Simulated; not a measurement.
# O6Ba2MoMn, PBE: a self-consistent calculation at fixed positions

Program: an electronic-structure code (development build), plane waves with its own PAW datasets. The cell matches entry 7222334 of the Crystallography Open Database, at 1.032 times its volume per atom.

## Input

Lengths are in Å, energies in eV and positions fractional. Keys for the starting density, mixing and convergence are left out.

```yaml
crystal:
  lattice:
    - [0.0, 4.133994, 4.133994]
    - [4.133994, 0.0, 4.133994]
    - [4.133994, 4.133994, 0.0]
  atoms:
    - { symbol: O, position: [0.736, 0.264, 0.264] }
    - { symbol: O, position: [0.264, 0.736, 0.264] }
    - { symbol: O, position: [0.264, 0.736, 0.736] }
    - { symbol: O, position: [0.736, 0.264, 0.736] }
    - { symbol: O, position: [0.264, 0.264, 0.736] }
    - { symbol: O, position: [0.736, 0.736, 0.264] }
    - { symbol: Ba, position: [0.25, 0.25, 0.25] }
    - { symbol: Ba, position: [0.75, 0.75, 0.75] }
    - { symbol: Mo, position: [0.5, 0.5, 0.5] }
    - { symbol: Mn, position: [0.0, 0.0, 0.0] }
kpoints:
  mp_grid: { grid: [4, 4, 4], shift: [0.0, 0.0, 0.0] }
magnetization:
  spin_polarized: false
scf:
  occupations: { method: fermi_dirac }
  lower_state_search: "off"
hamiltonian:
  pseudopotentials: { kind: paw }
  xc: pbe
basis:
  ecutwfc: 420
```

## Result

- Free energy: -24165.5997 eV per cell, -2416.5600 eV per atom (its zero depends on the PAW datasets)
- Energy extrapolated to zero smearing: -24165.4987 eV per cell
- Valence electrons: 85
- k-points at the start of the run: 8
- Spin: not polarised

Electrons near each atom are the smooth valence density's integral over a sphere (radii in Å: O 0.95, Ba 1.40, Mo 1.40, Mn 1.40). The spheres may overlap, only waves up to 11 Å⁻¹ are summed, and the values aren't ionic charges.

| Atom | Electrons |
|---|---|
| O 1 | 5.66 |
| O 2 | 5.66 |
| O 3 | 5.66 |
| O 4 | 5.66 |
| O 5 | 5.66 |
| O 6 | 5.66 |
| Ba 7 | 7.37 |
| Ba 8 | 7.37 |
| Mo 9 | 13.51 |
| Mn 10 | 14.23 |

Long-wave Fourier components of the smooth valence density, as its integral over the cell times exp(-iG·r), in electrons:

| h k l | d, Å | Re | Im |
|---|---|---|---|
| 0 0 1 | 4.774 | -0.77 | 0.00 |
| 0 1 0 | 4.774 | -0.77 | 0.00 |
| 1 0 0 | 4.774 | -0.77 | 0.00 |
| 1 1 1 | 4.774 | -0.77 | 0.00 |
| 0 1 1 | 4.134 | 21.5 | 0.00 |
| 1 0 1 | 4.134 | 21.5 | 0.00 |
| 1 1 0 | 4.134 | 21.5 | 0.00 |
| 0 1 -1 | 2.923 | 15.4 | 0.00 |
| 1 0 -1 | 2.923 | 15.4 | 0.00 |
| 1 1 2 | 2.923 | 15.4 | 0.00 |
| 1 2 1 | 2.923 | 15.4 | 0.00 |
| 1 -1 0 | 2.923 | 15.4 | 0.00 |
| 2 1 1 | 2.923 | 15.4 | 0.00 |
| 0 1 2 | 2.493 | 3.73 | 0.00 |

This state isn't known to be the ground state.
